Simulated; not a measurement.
# F6Rb3Y, BLYP: a self-consistent calculation at fixed positions

Program: an electronic-structure code (development build), plane waves with its own PAW datasets. The cell is disordered. It was generated, and needn't be a real material.

## Input

Lengths are in Å, energies in eV and positions fractional. Keys for the starting density, mixing and convergence are left out.

```yaml
crystal:
  lattice:
    - [6.895348, -0.062016, -0.296408]
    - [-1.3904, 5.523054, -0.482897]
    - [1.021628, 0.203179, 5.601547]
  atoms:
    - { symbol: F, position: [0.115512, 0.390068, 0.993087] }
    - { symbol: F, position: [0.081227, 0.068755, 0.734823] }
    - { symbol: Rb, position: [0.895088, 0.076041, 0.318363] }
    - { symbol: Rb, position: [0.519327, 0.159056, 0.965803] }
    - { symbol: Rb, position: [0.35079, 0.457055, 0.534875] }
    - { symbol: F, position: [0.51504, 0.933619, 0.531064] }
    - { symbol: F, position: [0.189089, 0.846648, 0.162659] }
    - { symbol: F, position: [0.299296, 0.609293, 0.11403] }
    - { symbol: F, position: [0.505595, 0.811281, 0.24674] }
    - { symbol: "Y", position: [0.892993, 0.626816, 0.700112] }
kpoints:
  mp_grid: { grid: [3, 3, 3], shift: [0.0, 0.0, 0.5] }
magnetization:
  spin_polarized: false
scf:
  occupations: { method: fermi_dirac }
  lower_state_search: "off"
hamiltonian:
  pseudopotentials: { kind: paw }
  xc: blyp
basis:
  ecutwfc: 420
```

## Result

- Free energy: -18559.1031 eV per cell, -1855.9103 eV per atom (its zero depends on the PAW datasets)
- Energy extrapolated to zero smearing: -18558.9634 eV per cell
- Valence electrons: 80
- k-points at the start of the run: 14
- Spin: not polarised

Electrons near each atom are the smooth valence density's integral over a sphere (radii in Å: F 0.96, Rb 1.40, Y 1.40). The spheres may overlap, only waves up to 11 Å⁻¹ are summed, and the values aren't ionic charges.

| Atom | Electrons |
|---|---|
| F 1 | 6.61 |
| F 2 | 6.63 |
| Rb 3 | 7.50 |
| Rb 4 | 7.48 |
| Rb 5 | 7.50 |
| F 6 | 6.66 |
| F 7 | 6.66 |
| F 8 | 6.60 |
| F 9 | 6.63 |
| Y 10 | 8.60 |

Long-wave Fourier components of the smooth valence density, as its integral over the cell times exp(-iG·r), in electrons:

| h k l | d, Å | Re | Im |
|---|---|---|---|
| 1 0 0 | 6.640 | -0.95 | -14.7 |
| 0 0 1 | 5.634 | 2.58 | -3.87 |
| 0 1 0 | 5.527 | 5.79 | 6.56 |
| 1 -1 0 | 4.856 | -5.33 | 12.8 |
| 1 0 1 | 4.570 | -1.58 | -0.65 |
| 0 1 -1 | 4.071 | -14.1 | 1.33 |
| 1 0 -1 | 4.066 | 9.60 | -18.1 |
| 1 -1 1 | 3.962 | 7.58 | 6.23 |
| 0 1 1 | 3.831 | 4.27 | -8.75 |
| 1 1 0 | 3.823 | -1.27 | 1.15 |
| 1 -1 -1 | 3.448 | -21.2 | -10.8 |
| 2 0 0 | 3.320 | 12.1 | 0.38 |
| 2 -1 0 | 3.203 | 19.4 | -7.30 |
| 1 1 1 | 3.202 | 1.07 | -9.60 |

This state isn't known to be the ground state.
